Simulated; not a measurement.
# S2KNi2ErO4Bi2Cl, r2SCAN: a self-consistent calculation at fixed positions

Program: an electronic-structure code (development build), plane waves with its own PAW datasets. The cell is a stack of two films. It was generated, and needn't be a real material.

## Input

Lengths are in Å, energies in eV and positions fractional. Keys for the starting density, mixing and convergence are left out.

```yaml
crystal:
  lattice:
    - [3.925966, -0.020011, 0.053088]
    - [0.020011, -3.93862, 0.042117]
    - [0.221121, -0.175425, 16.501188]
  atoms:
    - { symbol: S, position: [0.433291, 0.762473, 0.161866] }
    - { symbol: S, position: [0.795744, 0.360897, 0.346902] }
    - { symbol: K, position: [0.872112, 0.313445, 0.049255] }
    - { symbol: Ni, position: [0.363774, 0.293391, 0.250523], spin: 2.0 }
    - { symbol: Ni, position: [0.870922, 0.803635, 0.253115], spin: 2.0 }
    - { symbol: Er, position: [0.951997, 0.777838, 0.653894], spin: -3.0 }
    - { symbol: O, position: [0.909661, 0.372019, 0.559244] }
    - { symbol: O, position: [0.430376, 0.908844, 0.56618] }
    - { symbol: O, position: [0.937836, 0.318206, 0.733398] }
    - { symbol: O, position: [0.464503, 0.835649, 0.740266] }
    - { symbol: Bi, position: [0.363106, 0.32027, 0.484075] }
    - { symbol: Bi, position: [0.478589, 0.311379, 0.797667] }
    - { symbol: Cl, position: [0.948018, 0.825346, 0.915222] }
kpoints:
  mp_grid: { grid: [5, 5, 2], shift: [0.0, 0.0, 0.0] }
magnetization:
  spin_polarized: true
scf:
  occupations: { method: fermi_dirac, width: 0.0102 }
hamiltonian:
  pseudopotentials: { kind: paw }
  xc: r2scan
basis:
  ecutwfc: 500
```

## Result

- Free energy: -55332.3078 eV per cell, -4256.3314 eV per atom (its zero depends on the PAW datasets)
- Energy extrapolated to zero smearing: -55332.3077 eV per cell
- Valence electrons: 140
- k-points at the start of the run: 26
- Spin: collinear
- Total spin moment of the cell: about 0.0 μB

Electrons near each atom are the smooth valence density's integral over a sphere (radii in Å: S 1.32, K 1.40, Ni 1.38, Er 1.40, O 0.95, Bi 1.40, Cl 1.28). The spheres may overlap, only waves up to 11 Å⁻¹ are summed, and the values aren't ionic charges. The spin moments are the program's own, from other spheres that don't overlap.

| Atom | Electrons | Spin moment, μB |
|---|---|---|
| S 1 | 5.35 | 0.19 |
| S 2 | 5.33 | 0.19 |
| K 3 | 7.85 | 0.00 |
| Ni 4 | 17.29 | 1.24 |
| Ni 5 | 17.34 | 1.19 |
| Er 6 | 19.79 | -2.95 |
| O 7 | 5.67 | 0.03 |
| O 8 | 5.65 | 0.01 |
| O 9 | 5.77 | 0.00 |
| O 10 | 5.75 | 0.00 |
| Bi 11 | 12.71 | 0.01 |
| Bi 12 | 12.80 | 0.00 |
| Cl 13 | 6.22 | 0.00 |

Long-wave Fourier components of the smooth valence density, as its integral over the cell times exp(-iG·r), in electrons:

| h k l | d, Å | Re | Im |
|---|---|---|---|
| 0 0 1 | 16.494 | -20.9 | 2.17 |
| 0 0 2 | 8.247 | -37.4 | -17.0 |
| 0 0 3 | 5.498 | 1.16 | 24.3 |
| 0 0 4 | 4.123 | 34.7 | -3.90 |
| 0 1 0 | 3.938 | -5.18 | -3.55 |
| 1 0 0 | 3.925 | 6.14 | 5.25 |
| 0 1 1 | 3.849 | -6.63 | 2.53 |
| 1 0 1 | 3.841 | -2.83 | 12.2 |
| 0 1 -1 | 3.812 | 10.4 | -3.32 |
| 1 0 -1 | 3.795 | 2.52 | -0.52 |
| 0 1 2 | 3.583 | 15.5 | -15.2 |
| 1 0 2 | 3.581 | 6.14 | -18.8 |
| 0 1 -2 | 3.525 | -21.9 | -4.89 |
| 1 0 -2 | 3.508 | -1.28 | 11.5 |

This state isn't known to be the ground state. An open f shell has many self-consistent states, and a run often ends in a higher one.
